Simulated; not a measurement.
# Se4Ge2Tl2, PBE: a self-consistent calculation at fixed positions

Program: an electronic-structure code (development build), plane waves with its own PAW datasets. The cell is a known structure type with other elements put in, at an estimated volume. It was generated, and needn't be a real material.

## Input

Lengths are in Å, energies in eV and positions fractional. Keys for the starting density, mixing and convergence are left out.

```yaml
crystal:
  lattice:
    - [3.987323, 0.0, 0.0]
    - [0.0, 4.292573, 0.0]
    - [0.0, 0.0, 11.446862]
  atoms:
    - { symbol: Se, position: [0.0, 0.5, 0.272] }
    - { symbol: Se, position: [0.5, 0.5, 0.772] }
    - { symbol: Se, position: [0.0, 0.5, 0.728] }
    - { symbol: Se, position: [0.5, 0.5, 0.228] }
    - { symbol: Ge, position: [0.0, 0.0, 0.0] }
    - { symbol: Ge, position: [0.5, 0.0, 0.5] }
    - { symbol: Tl, position: [0.5, 0.5, 0.0] }
    - { symbol: Tl, position: [0.0, 0.5, 0.5] }
kpoints:
  mp_grid: { grid: [5, 4, 2], shift: [0.0, 0.5, 0.5] }
magnetization:
  spin_polarized: false
scf:
  occupations: { method: fermi_dirac, width: 0.1215 }
  lower_state_search: "off"
hamiltonian:
  pseudopotentials: { kind: paw }
  xc: pbe
basis:
  ecutwfc: 420
```

## Result

- Free energy: -53343.4797 eV per cell, -6667.9350 eV per atom (its zero depends on the PAW datasets)
- Energy extrapolated to zero smearing: -53343.2833 eV per cell
- Valence electrons: 118
- k-points at the start of the run: 6
- Spin: not polarised

Electrons near each atom are the smooth valence density's integral over a sphere (radii in Å: Se 1.40, Ge 1.40, Tl 1.40). The spheres may overlap, only waves up to 11 Å⁻¹ are summed, and the values aren't ionic charges.

| Atom | Electrons |
|---|---|
| Se 1 | 15.82 |
| Se 2 | 15.82 |
| Se 3 | 15.82 |
| Se 4 | 15.82 |
| Ge 5 | 12.58 |
| Ge 6 | 12.58 |
| Tl 7 | 11.43 |
| Tl 8 | 11.43 |

Long-wave Fourier components of the smooth valence density, as its integral over the cell times exp(-iG·r), in electrons:

| h k l | d, Å | Re | Im |
|---|---|---|---|
| 0 0 2 | 5.723 | -8.29 | 0.00 |
| 0 1 0 | 4.293 | -47.6 | 0.00 |
| 1 0 1 | 3.765 | -2.28 | 0.00 |
| 1 0 -1 | 3.765 | -2.28 | 0.00 |
| 0 1 2 | 3.434 | 49.9 | 0.00 |
| 0 1 -2 | 3.434 | 49.9 | 0.00 |
| 0 0 4 | 2.862 | 67.8 | 0.00 |
| 1 1 1 | 2.831 | 37.1 | 0.00 |
| 1 1 -1 | 2.831 | 37.1 | 0.00 |
| 1 -1 1 | 2.831 | 37.1 | 0.00 |
| 1 -1 -1 | 2.831 | 37.1 | 0.00 |
| 1 0 3 | 2.757 | 22.5 | 0.00 |
| 1 0 -3 | 2.757 | 22.5 | 0.00 |
| 0 1 4 | 2.381 | -24.6 | 0.00 |

This state isn't known to be the ground state.
